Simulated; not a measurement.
# LiCa7F16, PBE: a self-consistent calculation at fixed positions

Program: an electronic-structure code (development build), plane waves with its own PAW datasets. The cell is a crystal's, with a point defect. It was generated, and needn't be a real material.

## Input

Lengths are in Å, energies in eV and positions fractional. Keys for the starting density, mixing and convergence are left out.

```yaml
crystal:
  lattice:
    - [0.0, 5.49204726, 5.49204726]
    - [5.49204726, 0.0, 5.49204726]
    - [5.49204726, 5.49204726, 0.0]
  atoms:
    - { symbol: Li, position: [0.0, 0.0, 0.0] }
    - { symbol: Ca, position: [0.0, 0.0, 0.5] }
    - { symbol: Ca, position: [0.0, 0.5, 0.0] }
    - { symbol: Ca, position: [0.0, 0.5, 0.5] }
    - { symbol: Ca, position: [0.5, 0.0, 0.0] }
    - { symbol: Ca, position: [0.5, 0.0, 0.5] }
    - { symbol: Ca, position: [0.5, 0.5, 0.0] }
    - { symbol: Ca, position: [0.5, 0.5, 0.5] }
    - { symbol: F, position: [0.124767005, 0.124767005, 0.124767005], spin: 0.125 }
    - { symbol: F, position: [0.124767005, 0.124767005, 0.625698985], spin: 0.125 }
    - { symbol: F, position: [0.124767005, 0.625698985, 0.124767005], spin: 0.125 }
    - { symbol: F, position: [0.125, 0.625, 0.625] }
    - { symbol: F, position: [0.625698985, 0.124767005, 0.124767005], spin: 0.125 }
    - { symbol: F, position: [0.625, 0.125, 0.625] }
    - { symbol: F, position: [0.625, 0.625, 0.125] }
    - { symbol: F, position: [0.625, 0.625, 0.625] }
    - { symbol: F, position: [0.375, 0.375, 0.375] }
    - { symbol: F, position: [0.375, 0.375, 0.875] }
    - { symbol: F, position: [0.375, 0.875, 0.375] }
    - { symbol: F, position: [0.374301015, 0.875232995, 0.875232995], spin: 0.125 }
    - { symbol: F, position: [0.875, 0.375, 0.375] }
    - { symbol: F, position: [0.875232995, 0.374301015, 0.875232995], spin: 0.125 }
    - { symbol: F, position: [0.875232995, 0.875232995, 0.374301015], spin: 0.125 }
    - { symbol: F, position: [0.875232995, 0.875232995, 0.875232995], spin: 0.125 }
kpoints:
  mp_grid: { grid: [3, 3, 3], shift: [0.0, 0.0, 0.0] }
magnetization:
  spin_polarized: true
scf:
  occupations: { method: fermi_dirac }
hamiltonian:
  pseudopotentials: { kind: paw }
  xc: pbe
basis:
  ecutwfc: 420
```

## Result

- Free energy: -25899.5343 eV per cell, -1079.1473 eV per atom (its zero depends on the PAW datasets)
- Energy extrapolated to zero smearing: -25899.3537 eV per cell
- Valence electrons: 185
- k-points at the start of the run: 4
- Spin: collinear, with every site's spin moment under 0.01 μB

Electrons near each atom are the smooth valence density's integral over a sphere (radii in Å: Li 1.40, Ca 1.40, F 0.96). The spheres may overlap, only waves up to 11 Å⁻¹ are summed, and the values aren't ionic charges.

| Atom | Electrons |
|---|---|
| Li 1 | 2.43 |
| Ca 2 | 8.49 |
| Ca 3 | 8.49 |
| Ca 4 | 8.49 |
| Ca 5 | 8.49 |
| Ca 6 | 8.49 |
| Ca 7 | 8.49 |
| Ca 8 | 8.49 |
| F 9 | 6.68 |
| F 10 | 6.68 |
| F 11 | 6.68 |
| F 12 | 6.72 |
| F 13 | 6.68 |
| F 14 | 6.72 |
| F 15 | 6.72 |
| F 16 | 6.72 |
| F 17 | 6.72 |
| F 18 | 6.72 |
| F 19 | 6.72 |
| F 20 | 6.68 |
| F 21 | 6.72 |
| F 22 | 6.68 |
| F 23 | 6.68 |
| F 24 | 6.68 |

Long-wave Fourier components of the smooth valence density, as its integral over the cell times exp(-iG·r), in electrons:

| h k l | d, Å | Re | Im |
|---|---|---|---|
| 0 0 1 | 6.342 | -5.74 | 0.00 |
| 0 1 0 | 6.342 | -5.74 | 0.00 |
| 1 0 0 | 6.342 | -5.74 | 0.00 |
| 1 1 1 | 6.342 | -5.74 | 0.00 |
| 0 1 1 | 5.492 | -5.41 | 0.00 |
| 1 0 1 | 5.492 | -5.41 | 0.00 |
| 1 1 0 | 5.492 | -5.41 | 0.00 |
| 0 1 -1 | 3.884 | -4.71 | 0.00 |
| 1 0 -1 | 3.884 | -4.71 | 0.00 |
| 1 1 2 | 3.884 | -4.71 | 0.00 |
| 1 -1 0 | 3.884 | -4.71 | 0.00 |
| 1 2 1 | 3.884 | -4.71 | 0.00 |
| 2 1 1 | 3.884 | -4.71 | 0.00 |
| 1 1 -1 | 3.312 | -4.15 | 0.00 |

This state isn't known to be the ground state.
